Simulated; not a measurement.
# KCrF6Rb2, a composed functional: a self-consistent calculation at fixed positions

Program: an electronic-structure code (development build), plane waves with its own PAW datasets. The cell is a known structure type with other elements put in, at an estimated volume. It was generated, and needn't be a real material.

## Input

Lengths are in Å, energies in eV and positions fractional. Keys for the starting density, mixing and convergence are left out.

```yaml
crystal:
  lattice:
    - [0.0, 4.413129, 4.413129]
    - [4.413129, 0.0, 4.413129]
    - [4.413129, 4.413129, 0.0]
  atoms:
    - { symbol: K, position: [0.5, 0.5, 0.5] }
    - { symbol: Cr, position: [0.0, 0.0, 0.0] }
    - { symbol: F, position: [0.785, 0.215, 0.215] }
    - { symbol: F, position: [0.215, 0.785, 0.215] }
    - { symbol: F, position: [0.215, 0.785, 0.785] }
    - { symbol: F, position: [0.785, 0.215, 0.785] }
    - { symbol: F, position: [0.215, 0.215, 0.785] }
    - { symbol: F, position: [0.785, 0.785, 0.215] }
    - { symbol: Rb, position: [0.25, 0.25, 0.25] }
    - { symbol: Rb, position: [0.75, 0.75, 0.75] }
kpoints:
  mp_grid: { grid: [4, 4, 4], shift: [0.0, 0.0, 0.0] }
magnetization:
  spin_polarized: false
scf:
  occupations: { method: fermi_dirac }
  lower_state_search: "off"
hamiltonian:
  pseudopotentials: { kind: paw }
  xc: { exchange: { b88: 0.54, rpbe: 0.46 }, correlation: lyp }
basis:
  ecutwfc: 420
```

## Result

- Free energy: -16358.0608 eV per cell, -1635.8061 eV per atom (its zero depends on the PAW datasets)
- Energy extrapolated to zero smearing: -16357.8556 eV per cell
- Valence electrons: 83
- k-points at the start of the run: 8
- Spin: not polarised

Electrons near each atom are the smooth valence density's integral over a sphere (radii in Å: K 1.40, Cr 1.40, F 0.96, Rb 1.40). The spheres may overlap, only waves up to 11 Å⁻¹ are summed, and the values aren't ionic charges.

| Atom | Electrons |
|---|---|
| K 1 | 7.93 |
| Cr 2 | 14.52 |
| F 3 | 6.73 |
| F 4 | 6.73 |
| F 5 | 6.73 |
| F 6 | 6.73 |
| F 7 | 6.73 |
| F 8 | 6.73 |
| Rb 9 | 7.44 |
| Rb 10 | 7.44 |

Long-wave Fourier components of the smooth valence density, as its integral over the cell times exp(-iG·r), in electrons:

| h k l | d, Å | Re | Im |
|---|---|---|---|
| 0 0 1 | 5.096 | 13.2 | 0.00 |
| 0 1 0 | 5.096 | 13.2 | 0.00 |
| 1 0 0 | 5.096 | 13.2 | 0.00 |
| 1 1 1 | 5.096 | 13.2 | 0.00 |
| 0 1 1 | 4.413 | 19.7 | 0.00 |
| 1 0 1 | 4.413 | 19.7 | 0.00 |
| 1 1 0 | 4.413 | 19.7 | 0.00 |
| 0 1 -1 | 3.121 | 14.3 | 0.00 |
| 1 0 -1 | 3.121 | 14.3 | 0.00 |
| 1 1 2 | 3.121 | 14.3 | 0.00 |
| 1 2 1 | 3.121 | 14.3 | 0.00 |
| 1 -1 0 | 3.121 | 14.3 | 0.00 |
| 2 1 1 | 3.121 | 14.3 | 0.00 |
| 0 1 2 | 2.661 | 2.19 | 0.00 |

This state isn't known to be the ground state.
